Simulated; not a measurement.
# Eu4Pd4Ge4, PBE: a self-consistent calculation at fixed positions

Program: an electronic-structure code (development build), plane waves with its own PAW datasets. The cell matches entry 7222707 of the Crystallography Open Database, at 1.035 times its volume per atom.

## Input

Lengths are in Å, energies in eV and positions fractional. Keys for the starting density, mixing and convergence are left out.

```yaml
crystal:
  lattice:
    - [6.252884, 0.0, 0.0]
    - [0.0, 6.20736, 0.0]
    - [-2.499687, 0.0, 7.098232]
  atoms:
    - { symbol: Eu, position: [0.31761, 0.13482, 0.11322] }
    - { symbol: Eu, position: [0.18239, 0.63482, 0.38678] }
    - { symbol: Eu, position: [0.68239, 0.86518, 0.88678] }
    - { symbol: Eu, position: [0.81761, 0.36518, 0.61322] }
    - { symbol: Pd, position: [0.92589, 0.10156, 0.314] }
    - { symbol: Pd, position: [0.57411, 0.60156, 0.186] }
    - { symbol: Pd, position: [0.07411, 0.89844, 0.686] }
    - { symbol: Pd, position: [0.42589, 0.39844, 0.814] }
    - { symbol: Ge, position: [0.31759, 0.13233, 0.55401] }
    - { symbol: Ge, position: [0.18241, 0.63233, 0.94599] }
    - { symbol: Ge, position: [0.68241, 0.86767, 0.44599] }
    - { symbol: Ge, position: [0.81759, 0.36767, 0.05401] }
kpoints:
  mp_grid: { grid: [3, 3, 3], shift: [0.5, 0.0, 0.0] }
magnetization:
  spin_polarized: false
scf:
  occupations: { method: fermi_dirac }
  lower_state_search: "off"
hamiltonian:
  pseudopotentials: { kind: paw }
  xc: pbe
basis:
  ecutwfc: 420
```

## Result

- Free energy: -80120.2846 eV per cell, -6676.6904 eV per atom (its zero depends on the PAW datasets)
- Energy extrapolated to zero smearing: -80118.4927 eV per cell
- Valence electrons: 196
- k-points at the start of the run: 10
- Spin: not polarised

Electrons near each atom are the smooth valence density's integral over a sphere (radii in Å: Eu 1.40, Pd 1.40, Ge 1.40). The spheres may overlap, only waves up to 11 Å⁻¹ are summed, and the values aren't ionic charges.

| Atom | Electrons |
|---|---|
| Eu 1 | 14.68 |
| Eu 2 | 14.68 |
| Eu 3 | 14.68 |
| Eu 4 | 14.68 |
| Pd 5 | 17.39 |
| Pd 6 | 17.39 |
| Pd 7 | 17.39 |
| Pd 8 | 17.39 |
| Ge 9 | 13.02 |
| Ge 10 | 13.02 |
| Ge 11 | 13.02 |
| Ge 12 | 13.02 |

Long-wave Fourier components of the smooth valence density, as its integral over the cell times exp(-iG·r), in electrons:

| h k l | d, Å | Re | Im |
|---|---|---|---|
| 1 0 -1 | 5.528 | -28.1 | 0.00 |
| 0 1 1 | 4.673 | -22.8 | 0.00 |
| 0 1 -1 | 4.673 | -22.8 | 0.00 |
| 1 1 0 | 4.276 | 15.2 | 0.00 |
| 1 -1 0 | 4.276 | 15.2 | 0.00 |
| 1 1 -1 | 4.128 | 20.3 | 0.00 |
| 1 -1 -1 | 4.128 | -20.3 | 0.00 |
| 1 0 1 | 3.939 | -8.44 | 0.00 |
| 0 0 2 | 3.549 | 2.92 | 0.00 |
| 1 1 1 | 3.326 | -21.3 | 0.00 |
| 1 -1 1 | 3.326 | 21.3 | 0.00 |
| 1 1 -2 | 3.126 | 17.4 | 0.00 |
| 1 -1 -2 | 3.126 | 17.4 | 0.00 |
| 0 2 0 | 3.104 | 5.25 | 0.00 |

This state isn't known to be the ground state.
